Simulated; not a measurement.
# Er8Si8, PBE: a self-consistent calculation at fixed positions

Program: an electronic-structure code (development build), plane waves with its own PAW datasets. The cell is strained, with displaced atoms. It was generated, and needn't be a real material.

## Input

Lengths are in Å, energies in eV and positions fractional. Keys for the starting density, mixing and convergence are left out.

```yaml
crystal:
  lattice:
    - [6.34353, 5.183745, 0.025924]
    - [2.09676, -5.162187, -0.0503]
    - [4.242136, -0.0538, -7.611841]
  atoms:
    - { symbol: Er, position: [0.342431, 0.07076, 0.378203] }
    - { symbol: Er, position: [0.130332, 0.867119, 0.898857] }
    - { symbol: Er, position: [0.909979, 0.641613, 0.347778] }
    - { symbol: Er, position: [0.648072, 0.364342, 0.878429] }
    - { symbol: Er, position: [0.343815, 0.607932, 0.13836] }
    - { symbol: Er, position: [0.075364, 0.377608, 0.631394] }
    - { symbol: Er, position: [0.881032, 0.184542, 0.110504] }
    - { symbol: Er, position: [0.634049, 0.890083, 0.628024] }
    - { symbol: Si, position: [0.017568, 0.102003, 0.389374] }
    - { symbol: Si, position: [0.550274, 0.67529, 0.341743] }
    - { symbol: Si, position: [0.225635, 0.314706, 0.880508] }
    - { symbol: Si, position: [0.75889, 0.847468, 0.888056] }
    - { symbol: Si, position: [0.224455, 0.107399, 0.130058] }
    - { symbol: Si, position: [0.719152, 0.580062, 0.115679] }
    - { symbol: Si, position: [0.522976, 0.411058, 0.565412] }
    - { symbol: Si, position: [0.98805, 0.844384, 0.570269] }
kpoints:
  mp_grid: { grid: [3, 4, 3], shift: [0.5, 0.0, 0.0] }
magnetization:
  spin_polarized: false
scf:
  occupations: { method: fermi_dirac }
  lower_state_search: "off"
hamiltonian:
  pseudopotentials: { kind: paw }
  xc: pbe
basis:
  ecutwfc: 420
```

## Result

- Free energy: -101776.8379 eV per cell, -6361.0524 eV per atom (its zero depends on the PAW datasets)
- Energy extrapolated to zero smearing: -101774.7680 eV per cell
- Valence electrons: 208
- k-points at the start of the run: 19
- Spin: not polarised

Electrons near each atom are the smooth valence density's integral over a sphere (radii in Å: Er 1.40, Si 1.40). The spheres may overlap, only waves up to 11 Å⁻¹ are summed, and the values aren't ionic charges.

| Atom | Electrons |
|---|---|
| Er 1 | 20.23 |
| Er 2 | 20.25 |
| Er 3 | 20.29 |
| Er 4 | 20.14 |
| Er 5 | 20.12 |
| Er 6 | 20.07 |
| Er 7 | 20.16 |
| Er 8 | 20.11 |
| Si 9 | 4.39 |
| Si 10 | 3.80 |
| Si 11 | 3.76 |
| Si 12 | 3.75 |
| Si 13 | 3.90 |
| Si 14 | 3.93 |
| Si 15 | 3.56 |
| Si 16 | 4.24 |

Long-wave Fourier components of the smooth valence density, as its integral over the cell times exp(-iG·r), in electrons:

| h k l | d, Å | Re | Im |
|---|---|---|---|
| 0 0 1 | 7.599 | 4.80 | -5.99 |
| 1 0 0 | 6.962 | 16.5 | -0.42 |
| 1 0 1 | 6.956 | -11.8 | -2.00 |
| 1 -1 0 | 5.167 | -8.16 | -3.08 |
| 0 1 1 | 5.051 | -1.66 | -4.38 |
| 0 1 0 | 4.998 | -0.28 | 0.71 |
| 1 -1 -1 | 4.307 | 3.21 | -1.80 |
| 1 0 -1 | 4.255 | 12.8 | 3.15 |
| 1 0 2 | 4.251 | 8.53 | -2.39 |
| 1 -1 1 | 4.239 | -7.60 | -3.30 |
| 2 0 1 | 3.914 | 63.8 | 2.39 |
| 1 1 1 | 3.900 | 75.8 | -2.06 |
| 0 0 2 | 3.799 | 1.82 | -0.34 |
| 0 1 2 | 3.701 | 0.83 | 5.99 |

This state isn't known to be the ground state.
